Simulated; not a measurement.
# Sn4Tl2Ge, HSE06: a self-consistent calculation at fixed positions

Program: an electronic-structure code (development build), plane waves with its own PAW datasets. The cell is a known structure type with other elements put in, then strained and with its atoms displaced. It was generated, and needn't be a real material.

## Input

Lengths are in Å, energies in eV and positions fractional. Keys for the starting density, mixing and convergence are left out.

```yaml
crystal:
  lattice:
    - [4.113544, -0.068782, -0.020591]
    - [-2.116339, 3.647611, 0.110626]
    - [-2.139493, 1.592487, 12.612256]
  atoms:
    - { symbol: Sn, position: [0.30318, 0.733871, 0.868656] }
    - { symbol: Sn, position: [0.710088, 0.289421, 0.130545] }
    - { symbol: Tl, position: [0.411549, 0.547046, 0.272306] }
    - { symbol: Tl, position: [0.546674, 0.404141, 0.726345] }
    - { symbol: Ge, position: [0.035431, 0.015319, 0.000178] }
    - { symbol: Sn, position: [0.138464, 0.878721, 0.404593] }
    - { symbol: Sn, position: [0.867101, 0.125162, 0.591007] }
kpoints:
  mp_grid: { grid: [3, 3, 1], shift: [0, 0, 0] }
magnetization:
  spin_polarized: false
scf:
  occupations: { method: fermi_dirac }
hamiltonian:
  pseudopotentials: { kind: paw }
  xc: hse06
basis:
  ecutwfc: 420
```

## Result

The hybrid ran on the mesh above. Its free energy and density were then corrected to a 5×5×2 mesh, by adding the change that a PBE run showed between the two meshes.

- Free energy: -51302.1422 eV per cell, -7328.8775 eV per atom (its zero depends on the PAW datasets)
- Valence electrons: 96
- k-points at the start of the run: 5
- Spin: not polarised

Electrons near each atom are the smooth valence density's integral over a sphere (radii in Å: Sn 1.40, Tl 1.40, Ge 1.40). The spheres may overlap, only waves up to 11 Å⁻¹ are summed, and the values aren't ionic charges.

| Atom | Electrons |
|---|---|
| Sn 1 | 12.18 |
| Sn 2 | 12.18 |
| Tl 3 | 11.45 |
| Tl 4 | 11.43 |
| Ge 5 | 12.79 |
| Sn 6 | 12.15 |
| Sn 7 | 12.14 |

Long-wave Fourier components of the smooth valence density, as its integral over the cell times exp(-iG·r), in electrons:

| h k l | d, Å | Re | Im |
|---|---|---|---|
| 0 0 1 | 12.553 | 5.93 | -0.29 |
| 0 0 2 | 6.277 | -0.89 | 0.04 |
| 0 0 3 | 4.184 | 6.71 | 0.10 |
| 1 -1 -1 | 3.619 | 2.55 | -1.33 |
| 0 1 1 | 3.580 | 0.07 | 1.50 |
| 0 1 0 | 3.572 | 6.05 | -3.19 |
| 1 -1 0 | 3.535 | 3.32 | -2.07 |
| 1 0 0 | 3.514 | 2.49 | -4.24 |
| 1 0 -1 | 3.451 | -0.05 | -0.41 |
| 1 -1 -2 | 3.423 | -3.62 | -0.29 |
| 0 1 2 | 3.326 | -2.18 | 1.89 |
| 1 0 1 | 3.321 | -2.31 | -3.13 |
| 0 1 -1 | 3.308 | -1.03 | -2.00 |
| 1 -1 1 | 3.221 | -4.97 | -2.08 |

This state isn't known to be the ground state.
